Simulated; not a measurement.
# Cl6Y2, a composed functional: a self-consistent calculation at fixed positions

Program: an electronic-structure code (development build), plane waves with its own PAW datasets. The cell is a known structure type with other elements put in, at an estimated volume. It was generated, and needn't be a real material.

## Input

Lengths are in Å, energies in eV and positions fractional. Keys for the starting density, mixing and convergence are left out.

```yaml
crystal:
  lattice:
    - [3.851574, 0.0, 0.0]
    - [1.925787, -5.962572, 0.0]
    - [0.0, 0.0, -8.586306]
  atoms:
    - { symbol: Cl, position: [0.5864, 0.8272, 0.75] }
    - { symbol: Cl, position: [0.4136, 0.1728, 0.25] }
    - { symbol: Cl, position: [0.1479, 0.7042, 0.4335] }
    - { symbol: Cl, position: [0.8521, 0.2958, 0.9335] }
    - { symbol: Cl, position: [0.8521, 0.2958, 0.5665] }
    - { symbol: Cl, position: [0.1479, 0.7042, 0.0665] }
    - { symbol: "Y", position: [0.2432, 0.5136, 0.75] }
    - { symbol: "Y", position: [0.7568, 0.4864, 0.25] }
kpoints:
  mp_grid: { grid: [5, 3, 2], shift: [0.0, 0.5, 0.0] }
magnetization:
  spin_polarized: false
scf:
  occupations: { method: fermi_dirac }
  lower_state_search: "off"
hamiltonian:
  pseudopotentials: { kind: paw }
  xc: { exchange: r2scan, correlation: pbe }
basis:
  ecutwfc: 500
```

## Result

- Free energy: -14241.6345 eV per cell, -1780.2043 eV per atom (its zero depends on the PAW datasets)
- Energy extrapolated to zero smearing: -14241.6345 eV per cell
- Valence electrons: 64
- k-points at the start of the run: 16
- Spin: not polarised

Electrons near each atom are the smooth valence density's integral over a sphere (radii in Å: Cl 1.28, Y 1.40). The spheres may overlap, only waves up to 11 Å⁻¹ are summed, and the values aren't ionic charges.

| Atom | Electrons |
|---|---|
| Cl 1 | 6.29 |
| Cl 2 | 6.29 |
| Cl 3 | 6.29 |
| Cl 4 | 6.29 |
| Cl 5 | 6.29 |
| Cl 6 | 6.29 |
| Y 7 | 8.63 |
| Y 8 | 8.63 |

Long-wave Fourier components of the smooth valence density, as the integral over the cell of the density times exp(-iG·r), in electrons:

| h k l | d, Å | Re | Im |
|---|---|---|---|
| 0 1 0 | 5.963 | -18.1 | 0.00 |
| 0 1 1 | 4.897 | -2.59 | 0.00 |
| 0 1 -1 | 4.897 | 2.59 | 0.00 |
| 0 0 2 | 4.293 | -10.6 | 0.00 |
| 1 0 0 | 3.665 | 3.54 | 0.00 |
| 1 1 0 | 3.665 | 3.54 | 0.00 |
| 0 1 2 | 3.484 | 4.82 | 0.00 |
| 0 1 -2 | 3.484 | 4.82 | 0.00 |
| 1 0 1 | 3.371 | 1.84 | 0.00 |
| 1 0 -1 | 3.371 | -1.84 | 0.00 |
| 1 1 1 | 3.371 | -1.84 | 0.00 |
| 1 1 -1 | 3.371 | 1.84 | 0.00 |
| 0 2 0 | 2.981 | -5.36 | 0.00 |
| 0 2 1 | 2.816 | -6.48 | 0.00 |

This state isn't known to be the ground state.
